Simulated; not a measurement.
# Sn2Cd2S8Li4, r2SCAN: a self-consistent calculation at fixed positions

Program: an electronic-structure code (development build), plane waves with its own PAW datasets. The cell is strained, with displaced atoms. It was generated, and needn't be a real material.

## Input

Lengths are in Å, energies in eV and positions fractional. Keys for the starting density, mixing and convergence are left out.

```yaml
crystal:
  lattice:
    - [8.034285, 0.14919, 0.010616]
    - [0.130679, 7.11209, 0.060592]
    - [0.008658, 0.05642, 6.660298]
  atoms:
    - { symbol: Sn, position: [0.492391, 0.177521, 0.806273] }
    - { symbol: Sn, position: [0.000698, 0.816367, 0.32716] }
    - { symbol: Cd, position: [0.50158, 0.853553, 0.306015] }
    - { symbol: Cd, position: [0.986605, 0.150371, 0.814146] }
    - { symbol: S, position: [0.507425, 0.190386, 0.173381] }
    - { symbol: S, position: [0.009928, 0.840452, 0.668646] }
    - { symbol: S, position: [0.497748, 0.844612, 0.70253] }
    - { symbol: S, position: [0.020932, 0.146755, 0.204896] }
    - { symbol: S, position: [0.256756, 0.32161, 0.68515] }
    - { symbol: S, position: [0.252869, 0.657887, 0.169466] }
    - { symbol: S, position: [0.730222, 0.33926, 0.681643] }
    - { symbol: S, position: [0.770277, 0.65328, 0.199044] }
    - { symbol: Li, position: [0.231027, 0.332605, 0.305884] }
    - { symbol: Li, position: [0.266605, 0.679084, 0.808814] }
    - { symbol: Li, position: [0.753989, 0.324319, 0.311931] }
    - { symbol: Li, position: [0.756516, 0.662778, 0.80739] }
kpoints:
  mp_grid: { grid: [3, 3, 3], shift: [0.0, 0.0, 0.5] }
magnetization:
  spin_polarized: false
scf:
  occupations: { method: fermi_dirac, width: 0.1448 }
  lower_state_search: "off"
hamiltonian:
  pseudopotentials: { kind: paw }
  xc: r2scan
basis:
  ecutwfc: 500
```

## Result

- Free energy: -36696.1543 eV per cell, -2293.5096 eV per atom (its zero depends on the PAW datasets)
- Energy extrapolated to zero smearing: -36696.1542 eV per cell
- Valence electrons: 128
- k-points at the start of the run: 14
- Spin: not polarised

Electrons near each atom are the smooth valence density's integral over a sphere (radii in Å: Sn 1.40, Cd 1.40, S 1.32, Li 1.40). The spheres may overlap, only waves up to 11 Å⁻¹ are summed, and the values aren't ionic charges.

| Atom | Electrons |
|---|---|
| Sn 1 | 12.38 |
| Sn 2 | 12.34 |
| Cd 3 | 18.63 |
| Cd 4 | 18.70 |
| S 5 | 5.36 |
| S 6 | 5.49 |
| S 7 | 5.34 |
| S 8 | 5.35 |
| S 9 | 5.43 |
| S 10 | 5.31 |
| S 11 | 5.38 |
| S 12 | 5.35 |
| Li 13 | 2.81 |
| Li 14 | 2.79 |
| Li 15 | 2.77 |
| Li 16 | 2.64 |

Long-wave Fourier components of the smooth valence density, as the integral over the cell of the density times exp(-iG·r), in electrons:

| h k l | d, Å | Re | Im |
|---|---|---|---|
| 1 0 0 | 8.030 | -0.24 | 0.13 |
| 0 1 0 | 7.108 | 27.2 | -0.87 |
| 0 0 1 | 6.660 | -0.86 | 0.17 |
| 1 1 0 | 5.423 | 0.87 | -6.35 |
| 1 -1 0 | 5.227 | -0.41 | 5.49 |
| 1 0 1 | 5.132 | 1.69 | 8.51 |
| 1 0 -1 | 5.121 | 2.57 | -9.64 |
| 0 1 1 | 4.901 | 34.7 | -13.6 |
| 0 1 -1 | 4.819 | -35.8 | -15.9 |
| 1 1 1 | 4.235 | 3.29 | 9.43 |
| 1 1 -1 | 4.176 | 4.03 | -11.4 |
| 1 -1 -1 | 4.134 | 2.10 | -5.72 |
| 1 -1 1 | 4.090 | 2.18 | 10.6 |
| 2 0 0 | 4.015 | 42.1 | 2.16 |

This state isn't known to be the ground state.
